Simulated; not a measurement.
# NiO3YbCa, PBE with spin-orbit coupling: a self-consistent calculation at fixed positions

Program: an electronic-structure code (development build), plane waves with its own PAW datasets. The cell is a crystal's, with a point defect. It was generated, and needn't be a real material.

## Input

Lengths are in Å, energies in eV and positions fractional. Keys for the starting density, mixing and convergence are left out.

```yaml
crystal:
  lattice:
    - [2.289962, 2.196542, -0.008441]
    - [2.396958, -2.310011, 0.021467]
    - [1.459758, 0.034392, -10.476646]
  atoms:
    - { symbol: Ni, position: [0.685667, 0.717436, 0.480587], spin: 2, spin_axis: [0.138, 0.00325, -0.99043] }
    - { symbol: O, position: [0.194346, 0.198815, 0.525808] }
    - { symbol: O, position: [0.86552, 0.856665, 0.30628] }
    - { symbol: Yb, position: [0.329983, 0.290078, 0.289149], spin: 1, spin_axis: [0.138, 0.00325, -0.99043] }
    - { symbol: Ca, position: [0.224345, 0.179078, 0.714632] }
    - { symbol: O, position: [0.693622, 0.697849, 0.664096] }
kpoints:
  mp_grid: { grid: [6, 5, 2], shift: [0.5, 0.5, 0.5] }
magnetization:
  noncollinear: true
  spin_orbit: true
scf:
  occupations: { method: fermi_dirac }
hamiltonian:
  pseudopotentials: { kind: paw_fr }
  xc: pbe
basis:
  ecutwfc: 420
```

## Result

- Free energy: -23172.8604 eV per cell, -3862.1434 eV per atom (its zero depends on the PAW datasets)
- Energy extrapolated to zero smearing: -23172.7640 eV per cell
- Valence electrons: 70
- k-points at the start of the run: 60
- Spin: spinor wavefunctions
- Total spin moment of the cell: about (-0.4, -0.1, -1.7) μB

Electrons near each atom are the smooth valence density's integral over a sphere (radii in Å: Ni 1.38, O 0.95, Yb 1.40, Ca 1.40). The spheres may overlap, only waves up to 11 Å⁻¹ are summed, and the values aren't ionic charges. The spin moments are the program's own, under a smooth weight round each atom that overlaps its neighbours', so an atom can show some of a neighbour's spin and they needn't add up to the total.

| Atom | Electrons | Spin moment (x, y, z), μB |
|---|---|---|
| Ni 1 | 17.70 | -0.27, -0.04, -1.21 |
| O 2 | 5.57 | -0.07, -0.01, -0.33 |
| O 3 | 5.77 | -0.02, 0.00, -0.08 |
| Yb 4 | 22.30 | -0.01, 0.00, -0.07 |
| Ca 5 | 8.91 | 0.00, 0.00, -0.02 |
| O 6 | 5.68 | -0.03, 0.00, -0.13 |

Long-wave Fourier components of the smooth valence density, as its integral over the cell times exp(-iG·r), in electrons:

| h k l | d, Å | Re | Im |
|---|---|---|---|
| 0 0 1 | 10.480 | -36.0 | -14.8 |
| 0 0 2 | 5.240 | -11.3 | 7.04 |
| 0 0 3 | 3.493 | 7.68 | 7.85 |
| 0 1 0 | 3.314 | -1.64 | -4.69 |
| 0 1 1 | 3.242 | -7.22 | -4.31 |
| 1 0 0 | 3.154 | -9.60 | -4.41 |
| 1 0 1 | 3.109 | -1.53 | -1.42 |
| 0 1 -1 | 3.083 | 10.2 | -10.4 |
| 1 0 -1 | 2.939 | 12.0 | -11.9 |
| 0 1 2 | 2.918 | 0.91 | 21.3 |
| 1 0 2 | 2.832 | 2.45 | 17.9 |
| 0 1 -2 | 2.696 | -3.38 | 22.3 |
| 0 0 4 | 2.620 | 24.5 | -5.69 |
| 1 0 -2 | 2.589 | -0.73 | 21.9 |

This state isn't known to be the ground state.
